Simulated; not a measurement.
# SrTiO3, r2SCAN0: a self-consistent calculation at fixed positions

Program: an electronic-structure code (development build), plane waves with its own PAW datasets. The cell is a known structure type with other elements put in, at an estimated volume. It was generated, and needn't be a real material.

## Input

Lengths are in Å, energies in eV and positions fractional. Keys for the starting density, mixing and convergence are left out.

```yaml
crystal:
  lattice:
    - [3.984394, 0.0, 0.0]
    - [0.0, 3.984394, 0.0]
    - [0.0, 0.0, 3.984394]
  atoms:
    - { symbol: Sr, position: [0.0, 0.0, 0.0] }
    - { symbol: Ti, position: [0.5, 0.5, 0.5], spin: 1.0 }
    - { symbol: O, position: [0.5, 0.5, 0.0] }
    - { symbol: O, position: [0.0, 0.5, 0.5] }
    - { symbol: O, position: [0.5, 0.0, 0.5] }
kpoints:
  mp_grid: { grid: [3, 3, 3], shift: [0, 0, 0] }
magnetization:
  spin_polarized: true
scf:
  occupations: { method: fermi_dirac, width: 0.0284 }
hamiltonian:
  pseudopotentials: { kind: paw }
  xc: r2scan0
basis:
  ecutwfc: 500
```

## Result

The hybrid ran on the mesh above. Its free energy and density were then corrected to a 5×5×5 mesh, by adding the change that an r2SCAN run showed between the two meshes.

- Free energy: -7771.7631 eV per cell, -1554.3526 eV per atom (its zero depends on the PAW datasets)
- Valence electrons: 40
- k-points at the start of the run: 4
- Spin: collinear, with every site's spin moment under 0.01 μB

Electrons near each atom are the smooth valence density's integral over a sphere (radii in Å: Sr 1.40, Ti 1.40, O 0.95). The spheres may overlap, only waves up to 11 Å⁻¹ are summed, and the values aren't ionic charges.

| Atom | Electrons |
|---|---|
| Sr 1 | 7.98 |
| Ti 2 | 11.59 |
| O 3 | 5.76 |
| O 4 | 5.76 |
| O 5 | 5.76 |

Long-wave Fourier components of the smooth valence density, as its integral over the cell times exp(-iG·r), in electrons:

| h k l | d, Å | Re | Im |
|---|---|---|---|
| 0 0 1 | 3.984 | -7.60 | 0.00 |
| 0 1 0 | 3.984 | -7.60 | 0.00 |
| 1 0 0 | 3.984 | -7.60 | 0.00 |
| 0 1 1 | 2.817 | 6.57 | 0.00 |
| 0 1 -1 | 2.817 | 6.57 | 0.00 |
| 1 0 1 | 2.817 | 6.57 | 0.00 |
| 1 0 -1 | 2.817 | 6.57 | 0.00 |
| 1 1 0 | 2.817 | 6.57 | 0.00 |
| 1 -1 0 | 2.817 | 6.57 | 0.00 |
| 1 1 1 | 2.300 | 8.52 | 0.00 |
| 1 1 -1 | 2.300 | 8.52 | 0.00 |
| 1 -1 1 | 2.300 | 8.52 | 0.00 |
| 1 -1 -1 | 2.300 | 8.52 | 0.00 |
| 0 0 2 | 1.992 | 16.1 | 0.00 |

This state isn't known to be the ground state. A hybrid can settle in a wrong state on a partly filled d or f shell, so these values are doubtful.
